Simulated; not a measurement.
# Cs3GaP6, r2SCAN: a self-consistent calculation at fixed positions

Program: an electronic-structure code (development build), plane waves with its own PAW datasets. The cell is a known structure type with other elements put in, at an estimated volume. It was generated, and needn't be a real material.

## Input

Lengths are in Å, energies in eV and positions fractional. Keys for the starting density, mixing and convergence are left out.

```yaml
crystal:
  lattice:
    - [0.0, 5.045617, 5.045617]
    - [5.045617, 0.0, 5.045617]
    - [5.045617, 5.045617, 0.0]
  atoms:
    - { symbol: Cs, position: [0.75, 0.75, 0.75] }
    - { symbol: Cs, position: [0.25, 0.25, 0.25] }
    - { symbol: Cs, position: [0.0, 0.0, 0.0] }
    - { symbol: Ga, position: [0.5, 0.5, 0.5] }
    - { symbol: P, position: [0.2965, 0.7035, 0.7035] }
    - { symbol: P, position: [0.7035, 0.2965, 0.7035] }
    - { symbol: P, position: [0.7035, 0.2965, 0.2965] }
    - { symbol: P, position: [0.2965, 0.7035, 0.2965] }
    - { symbol: P, position: [0.7035, 0.7035, 0.2965] }
    - { symbol: P, position: [0.2965, 0.2965, 0.7035] }
kpoints:
  mp_grid: { grid: [3, 3, 3], shift: [0.0, 0.0, 0.0] }
magnetization:
  spin_polarized: false
scf:
  occupations: { method: fermi_dirac }
  lower_state_search: "off"
hamiltonian:
  pseudopotentials: { kind: paw }
  xc: r2scan
basis:
  ecutwfc: 500
```

## Result

- Free energy: -25392.6274 eV per cell, -2539.2627 eV per atom (its zero depends on the PAW datasets)
- Energy extrapolated to zero smearing: -25392.5057 eV per cell
- Valence electrons: 70
- k-points at the start of the run: 4
- Spin: not polarised

Electrons near each atom are the smooth valence density's integral over a sphere (radii in Å: Cs 1.40, Ga 1.40, P 1.39). The spheres may overlap, only waves up to 11 Å⁻¹ are summed, and the values aren't ionic charges.

| Atom | Electrons |
|---|---|
| Cs 1 | 6.72 |
| Cs 2 | 6.72 |
| Cs 3 | 6.82 |
| Ga 4 | 14.38 |
| P 5 | 4.50 |
| P 6 | 4.50 |
| P 7 | 4.50 |
| P 8 | 4.50 |
| P 9 | 4.50 |
| P 10 | 4.50 |

Long-wave Fourier components of the smooth valence density, as its integral over the cell times exp(-iG·r), in electrons:

| h k l | d, Å | Re | Im |
|---|---|---|---|
| 0 0 1 | 5.826 | -11.7 | 0.00 |
| 0 1 0 | 5.826 | -11.7 | 0.00 |
| 1 0 0 | 5.826 | -11.7 | 0.00 |
| 1 1 1 | 5.826 | -11.7 | 0.00 |
| 0 1 1 | 5.046 | 13.3 | 0.00 |
| 1 0 1 | 5.046 | 13.3 | 0.00 |
| 1 1 0 | 5.046 | 13.3 | 0.00 |
| 1 2 1 | 3.568 | 18.6 | 0.00 |
| 2 1 1 | 3.568 | 18.6 | 0.00 |
| 0 1 -1 | 3.568 | 18.6 | 0.00 |
| 1 0 -1 | 3.568 | 18.6 | 0.00 |
| 1 1 2 | 3.568 | 18.6 | 0.00 |
| 1 -1 0 | 3.568 | 18.6 | 0.00 |
| 1 2 2 | 3.043 | -5.33 | 0.00 |

This state isn't known to be the ground state.
